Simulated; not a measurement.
# Re2Rh2Si2, a composed functional: a self-consistent calculation at fixed positions

Program: an electronic-structure code (development build), plane waves with its own PAW datasets. The cell is a known structure type with other elements put in, at an estimated volume. It was generated, and needn't be a real material.

## Input

Lengths are in Å, energies in eV and positions fractional. Keys for the starting density, mixing and convergence are left out.

```yaml
crystal:
  lattice:
    - [3.061141, 0.0, 0.0]
    - [0.0, 3.061141, 0.0]
    - [0.0, 0.0, 7.7185]
  atoms:
    - { symbol: Re, position: [0.75, 0.75, 0.73063] }
    - { symbol: Re, position: [0.25, 0.25, 0.26937] }
    - { symbol: Rh, position: [0.25, 0.25, 0.9146] }
    - { symbol: Rh, position: [0.75, 0.75, 0.0854] }
    - { symbol: Si, position: [0.75, 0.75, 0.4152] }
    - { symbol: Si, position: [0.25, 0.25, 0.5848] }
kpoints:
  mp_grid: { grid: [4, 4, 2], shift: [0, 0, 0] }
magnetization:
  spin_polarized: false
scf:
  occupations: { method: fermi_dirac }
hamiltonian:
  pseudopotentials: { kind: paw }
  xc:
    exchange: pbe
    correlation: pbe
    exx: { coeff: 0.208, omega: 0.215 }
basis:
  ecutwfc: 420
```

## Result

The hybrid ran on the mesh above. Its free energy and density were then corrected to a 6×6×3 mesh, by adding the change that a PBE run showed between the two meshes.

- Free energy: -35818.8763 eV per cell, -5969.8127 eV per atom (its zero depends on the PAW datasets)
- Valence electrons: 72
- k-points at the start of the run: 12
- Spin: not polarised

Electrons near each atom are the smooth valence density's integral over a sphere (radii in Å: Re 1.40, Rh 1.40, Si 1.40). The spheres may overlap, only waves up to 11 Å⁻¹ are summed, and the values aren't ionic charges.

| Atom | Electrons |
|---|---|
| Re 1 | 14.30 |
| Re 2 | 14.30 |
| Rh 3 | 16.98 |
| Rh 4 | 16.98 |
| Si 5 | 4.54 |
| Si 6 | 4.54 |

Long-wave Fourier components of the smooth valence density, as its integral over the cell times exp(-iG·r), in electrons:

| h k l | d, Å | Re | Im |
|---|---|---|---|
| 0 0 1 | 7.718 | 18.1 | 0.00 |
| 0 0 2 | 3.859 | -5.93 | 0.00 |
| 0 1 1 | 2.845 | -4.00 | 0.00 |
| 0 1 -1 | 2.845 | 4.00 | 0.00 |
| 1 0 1 | 2.845 | -4.00 | 0.00 |
| 1 0 -1 | 2.845 | 4.00 | 0.00 |
| 0 0 3 | 2.573 | 4.36 | 0.00 |
| 0 1 2 | 2.398 | 17.4 | 0.00 |
| 0 1 -2 | 2.398 | -17.4 | 0.00 |
| 1 0 2 | 2.398 | 17.4 | 0.00 |
| 1 0 -2 | 2.398 | -17.4 | 0.00 |
| 1 1 0 | 2.165 | -25.8 | 0.00 |
| 1 -1 0 | 2.165 | 25.8 | 0.00 |
| 1 1 1 | 2.084 | -10.7 | 0.00 |

This state isn't known to be the ground state.
